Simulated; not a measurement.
# Ir3Ho2Si4, r2SCAN: a self-consistent calculation at fixed positions

Program: an electronic-structure code (development build), plane waves with its own PAW datasets. The cell is a crystal's, with a point defect. It was generated, and needn't be a real material.

## Input

Lengths are in Å, energies in eV and positions fractional. Keys for the starting density, mixing and convergence are left out.

```yaml
crystal:
  lattice:
    - [-2.184723, 6.122635, 4.731792]
    - [4.117064, -0.010182, -0.096239]
    - [2.164359, 2.042912, -4.743273]
  atoms:
    - { symbol: Ir, position: [0.36034, 0.248503, 0.852165] }
    - { symbol: Ir, position: [0.861692, 0.239035, 0.375754] }
    - { symbol: Ir, position: [0.623662, 0.740507, 0.12837] }
    - { symbol: Ho, position: [0.011564, 0.010213, 0.003666] }
    - { symbol: Ho, position: [0.490864, 0.982554, 0.511013] }
    - { symbol: Si, position: [0.197906, 0.393461, 0.45261] }
    - { symbol: Si, position: [0.697669, 0.3777, 0.937002] }
    - { symbol: Si, position: [0.307161, 0.623392, 0.045591] }
    - { symbol: Si, position: [0.817757, 0.614944, 0.582951] }
kpoints:
  mp_grid: { grid: [3, 5, 4], shift: [0.5, 0.5, 0.0] }
magnetization:
  spin_polarized: false
scf:
  occupations: { method: gaussian, width: 0.1009 }
  lower_state_search: standard
hamiltonian:
  pseudopotentials: { kind: paw }
  xc: r2scan
basis:
  ecutwfc: 500
```

## Result

- Free energy: -61065.5367 eV per cell, -6785.0596 eV per atom (its zero depends on the PAW datasets)
- Energy extrapolated to zero smearing: -61065.4307 eV per cell
- Valence electrons: 109
- k-points at the start of the run: 31
- Spin: not polarised

Electrons near each atom are the smooth valence density's integral over a sphere (radii in Å: Ir 1.40, Ho 1.40, Si 1.40). The spheres may overlap, only waves up to 11 Å⁻¹ are summed, and the values aren't ionic charges.

| Atom | Electrons |
|---|---|
| Ir 1 | 16.48 |
| Ir 2 | 16.33 |
| Ir 3 | 16.30 |
| Ho 4 | 18.90 |
| Ho 5 | 18.94 |
| Si 6 | 3.90 |
| Si 7 | 4.19 |
| Si 8 | 3.92 |
| Si 9 | 3.96 |

Long-wave Fourier components of the smooth valence density, as its integral over the cell times exp(-iG·r), in electrons:

| h k l | d, Å | Re | Im |
|---|---|---|---|
| 1 0 0 | 7.478 | -10.8 | 8.20 |
| 0 0 1 | 4.971 | 8.14 | -7.04 |
| 1 0 -1 | 4.688 | -6.55 | 0.43 |
| 1 -1 -1 | 3.834 | 26.1 | -11.8 |
| 1 0 1 | 3.747 | 30.0 | -13.0 |
| 2 0 0 | 3.739 | 21.2 | 11.5 |
| 0 1 0 | 3.704 | 25.6 | -11.2 |
| 0 1 1 | 3.628 | 8.65 | 7.22 |
| 1 -1 0 | 3.585 | 8.92 | 9.07 |
| 2 0 -1 | 3.405 | 9.34 | -12.6 |
| 2 -1 -1 | 3.230 | -7.31 | -9.03 |
| 1 1 0 | 3.104 | -6.32 | -11.5 |
| 2 -1 0 | 2.905 | 1.48 | -3.52 |
| 1 1 1 | 2.890 | 1.44 | -5.43 |

This state isn't known to be the ground state.
